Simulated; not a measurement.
# Fe2Li2F2, PBE: a self-consistent calculation at fixed positions

Program: an electronic-structure code (development build), plane waves with its own PAW datasets. The cell is a known structure type with other elements put in, at an estimated volume. It was generated, and needn't be a real material.

## Input

Lengths are in Å, energies in eV and positions fractional. Keys for the starting density, mixing and convergence are left out.

```yaml
crystal:
  lattice:
    - [3.51968688, 0.0, 0.0]
    - [0.0, 3.51968688, 0.0]
    - [0.0, 0.0, 5.74345016]
  atoms:
    - { symbol: Fe, position: [0.0, 0.0, 0.0] }
    - { symbol: Fe, position: [0.5, 0.5, 0.0] }
    - { symbol: Li, position: [0.5, 0.0, 0.76] }
    - { symbol: Li, position: [0.0, 0.5, 0.24] }
    - { symbol: F, position: [0.5, 0.0, 0.24] }
    - { symbol: F, position: [0.0, 0.5, 0.76] }
kpoints:
  mp_grid: { grid: [5, 5, 3], shift: [0.5, 0.5, 0.5] }
magnetization:
  spin_polarized: true
  magnetic_field: -4.41
scf:
  occupations: { method: fermi_dirac }
hamiltonian:
  pseudopotentials: { kind: paw }
  xc: pbe
basis:
  ecutwfc: 420
```

## Result

- Free energy: -10982.4675 eV per cell, -1830.4112 eV per atom (its zero depends on the PAW datasets)
- Energy extrapolated to zero smearing: -10982.3840 eV per cell
- Valence electrons: 52
- k-points at the start of the run: 12
- Spin: collinear
- Total spin moment of the cell: about -5.9 μB

Electrons near each atom are the smooth valence density's integral over a sphere (radii in Å: Fe 1.40, Li 1.40, F 0.96). The spheres may overlap, only waves up to 11 Å⁻¹ are summed, and the values aren't ionic charges. The spin moments are the program's own, from other spheres that don't overlap.

| Atom | Electrons | Spin moment, μB |
|---|---|---|
| Fe 1 | 15.86 | -2.65 |
| Fe 2 | 15.86 | -2.65 |
| Li 3 | 3.34 | -0.01 |
| Li 4 | 3.34 | -0.01 |
| F 5 | 6.67 | -0.12 |
| F 6 | 6.67 | -0.12 |

Long-wave Fourier components of the smooth valence density, as its integral over the cell times exp(-iG·r), in electrons:

| h k l | d, Å | Re | Im |
|---|---|---|---|
| 0 0 1 | 5.744 | 30.1 | 0.00 |
| 0 1 1 | 3.001 | 0.00 | -7.08 |
| 0 1 -1 | 3.001 | 0.00 | 7.08 |
| 1 0 1 | 3.001 | 0.00 | 7.08 |
| 1 0 -1 | 3.001 | 0.00 | -7.08 |
| 0 0 2 | 2.872 | 8.39 | 0.00 |
| 1 1 0 | 2.489 | 7.20 | 0.00 |
| 1 -1 0 | 2.489 | 7.20 | 0.00 |
| 1 1 1 | 2.284 | 18.2 | 0.00 |
| 1 1 -1 | 2.284 | 18.2 | 0.00 |
| 1 -1 1 | 2.284 | 18.2 | 0.00 |
| 1 -1 -1 | 2.284 | 18.2 | 0.00 |
| 0 1 2 | 2.225 | 0.00 | -0.37 |
| 0 1 -2 | 2.225 | 0.00 | 0.37 |

This state isn't known to be the ground state.
